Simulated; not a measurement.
# IN2C, a composed functional: a self-consistent calculation at fixed positions

Program: an electronic-structure code (development build), plane waves with its own PAW datasets. The cell is a known structure type with other elements put in, then strained and with its atoms displaced. It was generated, and needn't be a real material.

## Input

Lengths are in Å, energies in eV and positions fractional. Keys for the starting density, mixing and convergence are left out.

```yaml
crystal:
  lattice:
    - [2.046644, 3.578256, 0.004762]
    - [-2.050633, 3.580559, 0.025976]
    - [-2.07605, 1.216658, 5.237815]
  atoms:
    - { symbol: I, position: [0.503529, 0.002535, 0.4956] }
    - { symbol: "N", position: [0.109828, 0.82442, 0.252937] }
    - { symbol: "N", position: [0.922345, 0.155812, 0.757262] }
    - { symbol: C, position: [0.9843, 0.013254, 0.995727] }
kpoints:
  mp_grid: { grid: [5, 6, 4], shift: [0.0, 0.0, 0.0] }
magnetization:
  spin_polarized: false
scf:
  occupations: { method: fermi_dirac }
  lower_state_search: "off"
hamiltonian:
  pseudopotentials: { kind: paw }
  xc: { exchange: { rpw86: 0.54, rpbe: 0.46 }, correlation: pbesol }
basis:
  ecutwfc: 420
```

## Result

- Free energy: -8582.0800 eV per cell, -2145.5200 eV per atom (its zero depends on the PAW datasets)
- Energy extrapolated to zero smearing: -8582.0455 eV per cell
- Valence electrons: 31
- k-points at the start of the run: 62
- Spin: not polarised

Electrons near each atom are the smooth valence density's integral over a sphere (radii in Å: I 1.40, N 1.02, C 1.06). The spheres may overlap, only waves up to 11 Å⁻¹ are summed, and the values aren't ionic charges.

| Atom | Electrons |
|---|---|
| I 1 | 14.82 |
| N 2 | 4.87 |
| N 3 | 5.08 |
| C 4 | 4.80 |

Long-wave Fourier components of the smooth valence density, as its integral over the cell times exp(-iG·r), in electrons:

| h k l | d, Å | Re | Im |
|---|---|---|---|
| 0 0 1 | 5.222 | -10.6 | -0.29 |
| 1 1 0 | 3.483 | -2.09 | 0.20 |
| 0 1 1 | 3.479 | -2.33 | -0.07 |
| 1 0 0 | 3.463 | -2.62 | -0.11 |
| 1 1 1 | 3.266 | 16.3 | -0.22 |
| 1 0 -1 | 3.242 | 17.0 | -0.67 |
| 0 1 0 | 3.223 | 16.5 | -0.16 |
| 0 1 2 | 2.651 | 7.90 | 0.35 |
| 1 1 -1 | 2.631 | 8.15 | -0.63 |
| 1 0 1 | 2.626 | 7.47 | 0.74 |
| 0 0 2 | 2.611 | 4.71 | 1.01 |
| 1 1 2 | 2.368 | -11.0 | 0.50 |
| 1 0 -2 | 2.356 | -10.5 | 0.78 |
| 0 1 -1 | 2.336 | -10.7 | -0.29 |

This state isn't known to be the ground state.
